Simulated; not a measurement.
# La2Os4, a composed functional: a self-consistent calculation at fixed positions

Program: an electronic-structure code (development build), plane waves with its own PAW datasets. The cell is a known structure type with other elements put in, at an estimated volume. It was generated, and needn't be a real material.

## Input

Lengths are in Å, energies in eV and positions fractional. Keys for the starting density, mixing and convergence are left out.

```yaml
crystal:
  lattice:
    - [0.0, 3.783673, 3.783673]
    - [3.783673, 0.0, 3.783673]
    - [3.783673, 3.783673, 0.0]
  atoms:
    - { symbol: La, position: [0.0, 0.0, 0.0] }
    - { symbol: La, position: [0.25, 0.25, 0.25] }
    - { symbol: Os, position: [0.625, 0.625, 0.625] }
    - { symbol: Os, position: [0.125, 0.625, 0.625] }
    - { symbol: Os, position: [0.625, 0.625, 0.125] }
    - { symbol: Os, position: [0.625, 0.125, 0.625] }
kpoints:
  mp_grid: { grid: [4, 4, 4], shift: [0.0, 0.0, 0.0] }
magnetization:
  spin_polarized: false
scf:
  occupations: { method: gaussian, width: 0.234 }
  lower_state_search: "off"
hamiltonian:
  pseudopotentials: { kind: paw }
  xc: { exchange: r2scan, correlation: pbe }
basis:
  ecutwfc: 500
```

## Result

- Free energy: -58109.9064 eV per cell, -9684.9844 eV per atom (its zero depends on the PAW datasets)
- Energy extrapolated to zero smearing: -58109.8201 eV per cell
- Valence electrons: 86
- k-points at the start of the run: 8
- Spin: not polarised

Electrons near each atom are the smooth valence density's integral over a sphere (radii in Å: La 1.40, Os 1.40). The spheres may overlap, only waves up to 11 Å⁻¹ are summed, and the values aren't ionic charges.

| Atom | Electrons |
|---|---|
| La 1 | 8.48 |
| La 2 | 8.48 |
| Os 3 | 15.10 |
| Os 4 | 15.10 |
| Os 5 | 15.10 |
| Os 6 | 15.10 |

Long-wave Fourier components of the smooth valence density, as its integral over the cell times exp(-iG·r), in electrons:

| h k l | d, Å | Re | Im |
|---|---|---|---|
| 0 0 1 | 4.369 | -10.5 | 10.5 |
| 0 1 0 | 4.369 | -10.5 | 10.5 |
| 1 0 0 | 4.369 | -10.5 | 10.5 |
| 1 1 1 | 4.369 | -10.5 | -10.5 |
| 1 2 1 | 2.675 | 6.23 | 0.00 |
| 2 1 1 | 2.675 | 6.23 | 0.00 |
| 0 1 -1 | 2.675 | 6.23 | 0.00 |
| 1 0 -1 | 2.675 | 6.23 | 0.00 |
| 1 1 2 | 2.675 | 6.23 | 0.00 |
| 1 -1 0 | 2.675 | 6.23 | 0.00 |
| 1 2 2 | 2.282 | 11.2 | -11.2 |
| 2 1 2 | 2.282 | 11.2 | -11.2 |
| 0 1 2 | 2.282 | 11.2 | 11.2 |
| 0 2 1 | 2.282 | 11.2 | 11.2 |

This state isn't known to be the ground state.
